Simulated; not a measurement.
# Cr2Cl4, B3LYP: a self-consistent calculation at fixed positions

Program: an electronic-structure code (development build), plane waves with its own PAW datasets. The cell is strained, with displaced atoms. It was generated, and needn't be a real material.

## Input

Lengths are in Å, energies in eV and positions fractional. Keys for the starting density, mixing and convergence are left out.

```yaml
crystal:
  lattice:
    - [6.233511, -0.139952, 0.016293]
    - [-0.15518, 6.688032, 0.083056]
    - [0.009513, 0.043735, 3.542814]
  atoms:
    - { symbol: Cr, position: [0.025499, 0.026728, 0.008031], spin: 3.0 }
    - { symbol: Cr, position: [0.501035, 0.549068, 0.363637], spin: -3.0 }
    - { symbol: Cl, position: [0.248136, 0.343329, 0.985543], spin: 0.0 }
    - { symbol: Cl, position: [0.741824, 0.606355, 0.993622], spin: 0.0 }
    - { symbol: Cl, position: [0.797352, 0.149774, 0.504617], spin: 0.0 }
    - { symbol: Cl, position: [0.227482, 0.824976, 0.440444], spin: 0.0 }
kpoints:
  mp_grid: { grid: [2, 2, 3], shift: [0, 0, 0] }
magnetization:
  spin_polarized: true
scf:
  occupations: { method: methfessel_paxton, width: 0.0464 }
hamiltonian:
  pseudopotentials: { kind: paw }
  xc: b3lyp
basis:
  ecutwfc: 420
```

## Result

The hybrid ran on the mesh above. Its free energy and density were then corrected to a 3×3×5 mesh, by adding the change that a BLYP run showed between the two meshes.

- Free energy: -11112.5562 eV per cell, -1852.0927 eV per atom (its zero depends on the PAW datasets)
- Valence electrons: 56
- k-points at the start of the run: 8
- Spin: collinear
- Total spin moment of the cell: about 0.0 μB

Electrons near each atom are the smooth valence density's integral over a sphere (radii in Å: Cr 1.40, Cl 1.28). The spheres may overlap, only waves up to 11 Å⁻¹ are summed, and the values aren't ionic charges. The spin moments are the program's own, from other spheres that don't overlap.

| Atom | Electrons | Spin moment, μB |
|---|---|---|
| Cr 1 | 12.90 | 3.44 |
| Cr 2 | 13.23 | -3.06 |
| Cl 3 | 6.27 | 0.02 |
| Cl 4 | 6.43 | -0.02 |
| Cl 5 | 6.26 | -0.01 |
| Cl 6 | 6.27 | -0.02 |

Long-wave Fourier components of the smooth valence density, as the integral over the cell of the density times exp(-iG·r), in electrons:

| h k l | d, Å | Re | Im |
|---|---|---|---|
| 0 1 0 | 6.681 | -1.38 | 0.84 |
| 1 0 0 | 6.229 | 2.21 | -2.11 |
| 1 -1 0 | 4.663 | 22.6 | 3.71 |
| 1 1 0 | 4.455 | 23.7 | -8.47 |
| 0 0 1 | 3.542 | 3.83 | -9.26 |
| 0 2 0 | 3.341 | 13.3 | -9.75 |
| 0 1 1 | 3.162 | 10.2 | 1.25 |
| 2 0 0 | 3.114 | 4.67 | -2.62 |
| 0 1 -1 | 3.098 | 2.97 | -9.93 |
| 1 0 1 | 3.087 | 12.5 | 4.89 |
| 1 0 -1 | 3.071 | 15.0 | -8.23 |
| 1 -2 0 | 3.002 | -11.8 | -0.07 |
| 1 2 0 | 2.889 | 12.0 | 3.80 |
| 2 -1 0 | 2.873 | -0.99 | -2.95 |

This state isn't known to be the ground state. The atoms' spin moments are those before the correction to the finer mesh.
